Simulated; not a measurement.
# Ti8Pd12, PBE: a self-consistent calculation at fixed positions

Program: an electronic-structure code (development build), plane waves with its own PAW datasets. The cell is a crystal's, with a point defect. It was generated, and needn't be a real material.

## Input

Lengths are in Å, energies in eV and positions fractional. Keys for the starting density, mixing and convergence are left out.

```yaml
crystal:
  lattice:
    - [0.027089, 4.733435, 0.016179]
    - [7.257908, -2.324888, 0.01149]
    - [-0.025196, -0.032149, -9.292073]
  atoms:
    - { symbol: Ti, position: [0.337284, 0.234144, 0.363696] }
    - { symbol: Ti, position: [0.296553, 0.191354, 0.856402] }
    - { symbol: Ti, position: [0.649625, 0.824831, 0.116788] }
    - { symbol: Ti, position: [0.73174, 0.782963, 0.619837] }
    - { symbol: Ti, position: [0.959224, 0.194542, 0.143818] }
    - { symbol: Pd, position: [0.960792, 0.183282, 0.621338] }
    - { symbol: Ti, position: [0.07411, 0.794832, 0.364679] }
    - { symbol: Ti, position: [0.099492, 0.816215, 0.859123] }
    - { symbol: Ti, position: [0.667932, 0.946693, 0.369307] }
    - { symbol: Pd, position: [0.748252, 0.00631, 0.900272] }
    - { symbol: Pd, position: [0.260449, 0.000251, 0.165902] }
    - { symbol: Pd, position: [0.284866, 0.970793, 0.619324] }
    - { symbol: Pd, position: [0.957316, 0.382553, 0.38369] }
    - { symbol: Pd, position: [0.887103, 0.331226, 0.914833] }
    - { symbol: Pd, position: [0.094595, 0.591336, 0.118626] }
    - { symbol: Pd, position: [0.050658, 0.577192, 0.600916] }
    - { symbol: Pd, position: [0.465892, 0.429572, 0.142014] }
    - { symbol: Pd, position: [0.533618, 0.41291, 0.661503] }
    - { symbol: Pd, position: [0.547572, 0.636026, 0.394196] }
    - { symbol: Pd, position: [0.515658, 0.57316, 0.873319] }
kpoints:
  mp_grid: { grid: [4, 3, 2], shift: [0.5, 0.5, 0.0] }
magnetization:
  spin_polarized: false
scf:
  occupations: { method: fermi_dirac, width: 0.0407 }
  lower_state_search: "off"
hamiltonian:
  pseudopotentials: { kind: paw }
  xc: pbe
basis:
  ecutwfc: 420
```

## Result

- Free energy: -103674.4108 eV per cell, -5183.7205 eV per atom (its zero depends on the PAW datasets)
- Energy extrapolated to zero smearing: -103674.3508 eV per cell
- Valence electrons: 312
- k-points at the start of the run: 12
- Spin: not polarised

Electrons near each atom are the smooth valence density's integral over a sphere (radii in Å: Ti 1.40, Pd 1.40). The spheres may overlap, only waves up to 11 Å⁻¹ are summed, and the values aren't ionic charges.

| Atom | Electrons |
|---|---|
| Ti 1 | 11.04 |
| Ti 2 | 11.03 |
| Ti 3 | 11.09 |
| Ti 4 | 11.13 |
| Ti 5 | 11.27 |
| Pd 6 | 17.32 |
| Ti 7 | 11.23 |
| Ti 8 | 10.82 |
| Ti 9 | 11.34 |
| Pd 10 | 17.63 |
| Pd 11 | 17.61 |
| Pd 12 | 17.44 |
| Pd 13 | 17.48 |
| Pd 14 | 17.52 |
| Pd 15 | 17.39 |
| Pd 16 | 17.48 |
| Pd 17 | 17.46 |
| Pd 18 | 17.54 |
| Pd 19 | 17.65 |
| Pd 20 | 17.42 |

Long-wave Fourier components of the smooth valence density, as its integral over the cell times exp(-iG·r), in electrons:

| h k l | d, Å | Re | Im |
|---|---|---|---|
| 0 0 1 | 9.292 | -2.70 | 1.11 |
| 0 1 0 | 7.271 | -14.3 | -4.50 |
| 0 1 -1 | 5.741 | -3.48 | -11.6 |
| 0 1 1 | 5.711 | 12.5 | -5.91 |
| 0 0 2 | 4.646 | -1.08 | -9.67 |
| 1 0 0 | 4.516 | 10.3 | -3.54 |
| 1 -1 0 | 4.486 | 13.7 | 10.2 |
| 1 0 -1 | 4.075 | 7.29 | 0.94 |
| 1 0 1 | 4.049 | -19.3 | 5.09 |
| 1 -1 -1 | 4.047 | -5.09 | 4.92 |
| 1 -1 1 | 4.032 | 7.35 | 14.6 |
| 0 1 -2 | 3.925 | -7.97 | 5.41 |
| 0 1 2 | 3.905 | -5.73 | 5.63 |
| 0 2 0 | 3.635 | 18.5 | 6.98 |

This state isn't known to be the ground state.
